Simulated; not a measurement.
# O6V2Li2, a composed functional: a self-consistent calculation at fixed positions

Program: an electronic-structure code (development build), plane waves with its own PAW datasets. The cell is a known structure type with other elements put in, at an estimated volume. It was generated, and needn't be a real material.

## Input

Lengths are in Å, energies in eV and positions fractional. Keys for the starting density, mixing and convergence are left out.

```yaml
crystal:
  lattice:
    - [5.12122338, 0.0, 0.0]
    - [-2.56061169, 4.43511508, 0.0]
    - [0.0, -2.95673966, 4.48505336]
  atoms:
    - { symbol: O, position: [0.1243, 0.4999, 0.2499] }
    - { symbol: O, position: [0.75, 0.8743, 0.2499] }
    - { symbol: O, position: [0.3756, 0.1256, 0.2499] }
    - { symbol: O, position: [0.25, 0.1256, 0.7499] }
    - { symbol: O, position: [0.8756, 0.4999, 0.7499] }
    - { symbol: O, position: [0.6243, 0.8743, 0.7499] }
    - { symbol: V, position: [0.0, 0.0, 0.0] }
    - { symbol: V, position: [0.5, 0.0, 0.5] }
    - { symbol: Li, position: [0.25, 0.5, 0.75] }
    - { symbol: Li, position: [0.75, 0.5, 0.25] }
kpoints:
  mp_grid: { grid: [4, 5, 4], shift: [0.0, 0.0, 0.5] }
magnetization:
  spin_polarized: false
scf:
  occupations: { method: gaussian, width: 0.0177 }
  lower_state_search: "off"
hamiltonian:
  pseudopotentials: { kind: paw }
  xc: { exchange: slater, correlation: none }
basis:
  ecutwfc: 420
```

## Result

- Free energy: -9256.6344 eV per cell, -925.6634 eV per atom (its zero depends on the PAW datasets)
- Energy extrapolated to zero smearing: -9256.6344 eV per cell
- Valence electrons: 68
- k-points at the start of the run: 40
- Spin: not polarised

Electrons near each atom are the smooth valence density's integral over a sphere (radii in Å: O 0.95, V 1.40, Li 1.40). The spheres may overlap, only waves up to 11 Å⁻¹ are summed, and the values aren't ionic charges.

| Atom | Electrons |
|---|---|
| O 1 | 5.57 |
| O 2 | 5.57 |
| O 3 | 5.57 |
| O 4 | 5.57 |
| O 5 | 5.57 |
| O 6 | 5.57 |
| V 7 | 12.95 |
| V 8 | 12.95 |
| Li 9 | 3.54 |
| Li 10 | 3.54 |

Long-wave Fourier components of the smooth valence density, as the integral over the cell of the density times exp(-iG·r), in electrons:

| h k l | d, Å | Re | Im |
|---|---|---|---|
| 0 1 0 | 3.703 | 18.3 | 0.00 |
| 1 0 -1 | 3.703 | 18.3 | 0.00 |
| 1 -1 1 | 3.703 | 18.3 | 0.00 |
| 1 0 1 | 2.680 | 15.0 | -0.01 |
| 1 -1 -1 | 2.680 | 15.0 | 0.01 |
| 0 1 -2 | 2.680 | 15.0 | 0.01 |
| 1 1 -1 | 2.561 | 6.57 | 0.00 |
| 1 -2 1 | 2.561 | 6.57 | 0.00 |
| 2 -1 0 | 2.561 | 6.57 | 0.00 |
| 0 0 2 | 2.243 | -11.2 | -0.03 |
| 1 1 0 | 2.224 | -16.4 | -0.01 |
| 1 -2 0 | 2.224 | 16.4 | -0.01 |
| 1 1 -2 | 2.224 | 16.4 | -0.01 |
| 1 -2 2 | 2.224 | -16.4 | -0.01 |

This state isn't known to be the ground state.
